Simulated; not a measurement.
# AlCuP, a composed functional: a self-consistent calculation at fixed positions

Program: an electronic-structure code (development build), plane waves with its own PAW datasets. The cell is a known structure type with other elements put in, then strained and with its atoms displaced. It was generated, and needn't be a real material.

## Input

Lengths are in Å, energies in eV and positions fractional. Keys for the starting density, mixing and convergence are left out.

```yaml
crystal:
  lattice:
    - [-0.000111, 3.027793, 3.027897]
    - [3.027968, -0.000295, 3.028081]
    - [3.027776, 3.027785, -0.000103]
  atoms:
    - { symbol: Al, position: [0.978862, 0.002139, 0.008618] }
    - { symbol: Cu, position: [0.489564, 0.49578, 0.516096] }
    - { symbol: P, position: [0.258331, 0.257283, 0.247841] }
kpoints:
  mp_grid: { grid: [5, 5, 5], shift: [0.0, 0.0, 0.0] }
magnetization:
  spin_polarized: false
scf:
  occupations: { method: fermi_dirac, width: 0.1356 }
  lower_state_search: "off"
hamiltonian:
  pseudopotentials: { kind: paw }
  xc: { exchange: { pbe: 0.6, b88: 0.4 }, correlation: pbe }
basis:
  ecutwfc: 420
```

## Result

- Free energy: -7923.8629 eV per cell, -2641.2876 eV per atom (its zero depends on the PAW datasets)
- Energy extrapolated to zero smearing: -7923.8144 eV per cell
- Valence electrons: 27
- k-points at the start of the run: 63
- Spin: not polarised

Electrons near each atom are the smooth valence density's integral over a sphere (radii in Å: Al 1.40, Cu 1.40, P 1.39). The spheres may overlap, only waves up to 11 Å⁻¹ are summed, and the values aren't ionic charges.

| Atom | Electrons |
|---|---|
| Al 1 | 1.89 |
| Cu 2 | 18.36 |
| P 3 | 4.54 |

Long-wave Fourier components of the smooth valence density, as its integral over the cell times exp(-iG·r), in electrons:

| h k l | d, Å | Re | Im |
|---|---|---|---|
| 0 1 0 | 3.497 | -14.8 | -2.77 |
| 1 0 0 | 3.496 | -14.8 | -3.25 |
| 0 0 1 | 3.496 | -14.6 | -0.83 |
| 1 1 1 | 3.496 | -14.5 | 2.54 |
| 1 1 0 | 3.028 | 13.2 | 1.59 |
| 1 0 1 | 3.028 | 13.3 | -0.41 |
| 0 1 1 | 3.028 | 13.2 | -1.07 |
| 0 1 -1 | 2.141 | 12.3 | 1.50 |
| 1 -1 0 | 2.141 | 12.4 | 0.46 |
| 1 2 1 | 2.141 | 12.4 | 0.15 |
| 1 0 -1 | 2.141 | 12.2 | 1.95 |
| 2 1 1 | 2.141 | 12.4 | 0.61 |
| 1 1 2 | 2.141 | 12.3 | -1.35 |
| 1 2 0 | 1.826 | -10.6 | -1.25 |

This state isn't known to be the ground state.
